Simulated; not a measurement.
# O3TiLa, r2SCAN: a self-consistent calculation at fixed positions

Program: an electronic-structure code (development build), plane waves with its own PAW datasets. The cell is strained, with displaced atoms. It was generated, and needn't be a real material.

## Input

Lengths are in Å, energies in eV and positions fractional. Keys for the starting density, mixing and convergence are left out.

```yaml
crystal:
  lattice:
    - [4.065543, 0.004526, 0.144425]
    - [0.004526, 4.259932, 0.016645]
    - [0.144425, 0.016645, 3.741449]
  atoms:
    - { symbol: O, position: [0.455295, 0.500836, 0.026483] }
    - { symbol: O, position: [0.982353, 0.56069, 0.512437] }
    - { symbol: O, position: [0.531072, 0.986935, 0.500026] }
    - { symbol: Ti, position: [0.462336, 0.497242, 0.547243] }
    - { symbol: La, position: [0.98433, 0.033354, 0.037045] }
kpoints:
  mp_grid: { grid: [5, 4, 5], shift: [0.0, 0.5, 0.0] }
magnetization:
  spin_polarized: false
scf:
  occupations: { method: fermi_dirac }
  lower_state_search: "off"
hamiltonian:
  pseudopotentials: { kind: paw }
  xc: r2scan
basis:
  ecutwfc: 500
```

## Result

- Free energy: -10483.3697 eV per cell, -2096.6739 eV per atom (its zero depends on the PAW datasets)
- Energy extrapolated to zero smearing: -10483.3247 eV per cell
- Valence electrons: 41
- k-points at the start of the run: 50
- Spin: not polarised

Electrons near each atom are the smooth valence density's integral over a sphere (radii in Å: O 0.95, Ti 1.40, La 1.40). The spheres may overlap, only waves up to 11 Å⁻¹ are summed, and the values aren't ionic charges.

| Atom | Electrons |
|---|---|
| O 1 | 5.83 |
| O 2 | 5.71 |
| O 3 | 5.69 |
| Ti 4 | 11.92 |
| La 5 | 8.11 |

Long-wave Fourier components of the smooth valence density, as its integral over the cell times exp(-iG·r), in electrons:

| h k l | d, Å | Re | Im |
|---|---|---|---|
| 0 1 0 | 4.260 | -7.79 | 0.97 |
| 1 0 0 | 4.057 | -7.52 | -1.33 |
| 0 0 1 | 3.734 | -7.87 | 0.76 |
| 1 1 0 | 2.940 | 6.25 | 4.31 |
| 1 -1 0 | 2.935 | 6.65 | 3.10 |
| 1 0 1 | 2.855 | 6.13 | -2.42 |
| 0 1 1 | 2.819 | 5.10 | -5.00 |
| 0 1 -1 | 2.796 | 5.56 | -0.14 |
| 1 0 -1 | 2.651 | 4.83 | 0.96 |
| 1 1 1 | 2.380 | 7.50 | -1.90 |
| 1 -1 1 | 2.363 | 7.33 | 1.58 |
| 1 -1 -1 | 2.256 | 6.61 | 0.82 |
| 1 1 -1 | 2.246 | 7.56 | -2.23 |
| 0 2 0 | 2.130 | 15.9 | -2.33 |

This state isn't known to be the ground state.
